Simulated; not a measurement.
# Rh3Ta, PBE with spin-orbit coupling: a self-consistent calculation at fixed positions

Program: an electronic-structure code (development build), plane waves with its own PAW datasets. The cell is strained, with displaced atoms. It was generated, and needn't be a real material.

## Input

Lengths are in Å, energies in eV and positions fractional. Keys for the starting density, mixing and convergence are left out.

```yaml
crystal:
  lattice:
    - [3.861743, -0.012564, -0.011349]
    - [-0.012564, 3.837361, 0.010822]
    - [-0.011349, 0.010822, 3.88741]
  atoms:
    - { symbol: Rh, position: [0.051249, 0.553235, 0.547613], spin: 1, spin_axis: [-0.00292, 0.00278, 0.99999] }
    - { symbol: Rh, position: [0.490336, 0.964484, 0.563888], spin: 1, spin_axis: [-0.00292, 0.00278, 0.99999] }
    - { symbol: Rh, position: [0.482233, 0.5268, 0.041719], spin: 1, spin_axis: [-0.00292, 0.00278, 0.99999] }
    - { symbol: Ta, position: [0.031183, 0.000584, 0.02107] }
kpoints:
  mp_grid: { grid: [5, 5, 5], shift: [0.5, 0.5, 0.0] }
magnetization:
  noncollinear: true
  spin_orbit: true
scf:
  occupations: { method: methfessel_paxton, width: 0.0573 }
hamiltonian:
  pseudopotentials: { kind: paw_fr }
  xc: pbe
basis:
  ecutwfc: 420
```

## Result

- Free energy: -29169.8225 eV per cell, -7292.4556 eV per atom (its zero depends on the PAW datasets)
- Energy extrapolated to zero smearing: -29169.8224 eV per cell
- Valence electrons: 64
- k-points at the start of the run: 125
- Spin: spinor wavefunctions, with every site's spin moment under 0.01 μB

Electrons near each atom are the smooth valence density's integral over a sphere (radii in Å: Rh 1.40, Ta 1.40). The spheres may overlap, only waves up to 11 Å⁻¹ are summed, and the values aren't ionic charges.

| Atom | Electrons |
|---|---|
| Rh 1 | 16.76 |
| Rh 2 | 16.75 |
| Rh 3 | 16.67 |
| Ta 4 | 11.47 |

Long-wave Fourier components of the smooth valence density, as its integral over the cell times exp(-iG·r), in electrons:

| h k l | d, Å | Re | Im |
|---|---|---|---|
| 0 0 1 | 3.887 | -3.27 | 4.36 |
| 1 0 0 | 3.862 | -5.07 | -7.88 |
| 0 1 0 | 3.837 | -3.78 | 9.09 |
| 1 0 -1 | 2.748 | -4.40 | 0.60 |
| 0 1 1 | 2.739 | -4.93 | -0.71 |
| 1 0 1 | 2.732 | -2.96 | 2.01 |
| 1 -1 0 | 2.731 | -4.39 | 3.00 |
| 0 1 -1 | 2.723 | -2.18 | -6.25 |
| 1 1 0 | 2.713 | -1.73 | 1.54 |
| 1 -1 -1 | 2.243 | 25.9 | 8.03 |
| 1 -1 1 | 2.226 | 25.7 | -7.51 |
| 1 1 -1 | 2.225 | 25.0 | 3.49 |
| 1 1 1 | 2.225 | 23.4 | -11.0 |
| 0 0 2 | 1.944 | 18.2 | -12.2 |

This state isn't known to be the ground state.
